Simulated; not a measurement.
# OPa, r2SCAN: a self-consistent calculation at fixed positions

Program: an electronic-structure code (development build), plane waves with its own PAW datasets. The cell is a crystal's, with a point defect. It was generated, and needn't be a real material.

## Input

Lengths are in Å, energies in eV and positions fractional. Keys for the starting density, mixing and convergence are left out.

```yaml
crystal:
  lattice:
    - [-0.003, 2.562381, 2.556507]
    - [2.555831, -0.000632, 2.554139]
    - [2.557653, 2.561835, -0.002454]
  atoms:
    - { symbol: O, position: [0.733052, 0.821233, 0.716523] }
    - { symbol: Pa, position: [0.956376, 0.012112, 0.039032] }
kpoints:
  mp_grid: { grid: [6, 6, 6], shift: [0.0, 0.0, 0.0] }
magnetization:
  spin_polarized: false
scf:
  occupations: { method: fermi_dirac, width: 0.131 }
  lower_state_search: "off"
hamiltonian:
  pseudopotentials: { kind: paw }
  xc: r2scan
basis:
  ecutwfc: 500
```

## Result

- Free energy: -14228.0016 eV per cell, -7114.0008 eV per atom (its zero depends on the PAW datasets)
- Energy extrapolated to zero smearing: -14227.9340 eV per cell
- Valence electrons: 19
- k-points at the start of the run: 112
- Spin: not polarised

Electrons near each atom are the smooth valence density's integral over a sphere (radii in Å: O 0.95, Pa 1.40). The spheres may overlap, only waves up to 11 Å⁻¹ are summed, and the values aren't ionic charges.

| Atom | Electrons |
|---|---|
| O 1 | 5.97 |
| Pa 2 | 10.05 |

Long-wave Fourier components of the smooth valence density, as the integral over the cell of the density times exp(-iG·r), in electrons:

| h k l | d, Å | Re | Im |
|---|---|---|---|
| 1 0 0 | 2.957 | 3.98 | 5.54 |
| 0 0 1 | 2.956 | 3.46 | 3.07 |
| 0 1 0 | 2.954 | 6.48 | 3.54 |
| 1 1 1 | 2.953 | 4.00 | -4.48 |
| 1 0 1 | 2.562 | -0.44 | -1.16 |
| 0 1 1 | 2.558 | -0.71 | -0.12 |
| 1 1 0 | 2.557 | -0.48 | 2.01 |
| 1 -1 0 | 1.811 | 3.37 | 1.82 |
| 1 0 -1 | 1.810 | 3.62 | 0.24 |
| 1 1 2 | 1.810 | 3.71 | -0.08 |
| 0 1 -1 | 1.810 | 3.21 | -1.48 |
| 2 1 1 | 1.810 | 3.78 | 0.18 |
| 1 2 1 | 1.807 | 3.35 | -1.62 |
| 2 0 1 | 1.545 | 1.09 | -1.69 |

This state isn't known to be the ground state.
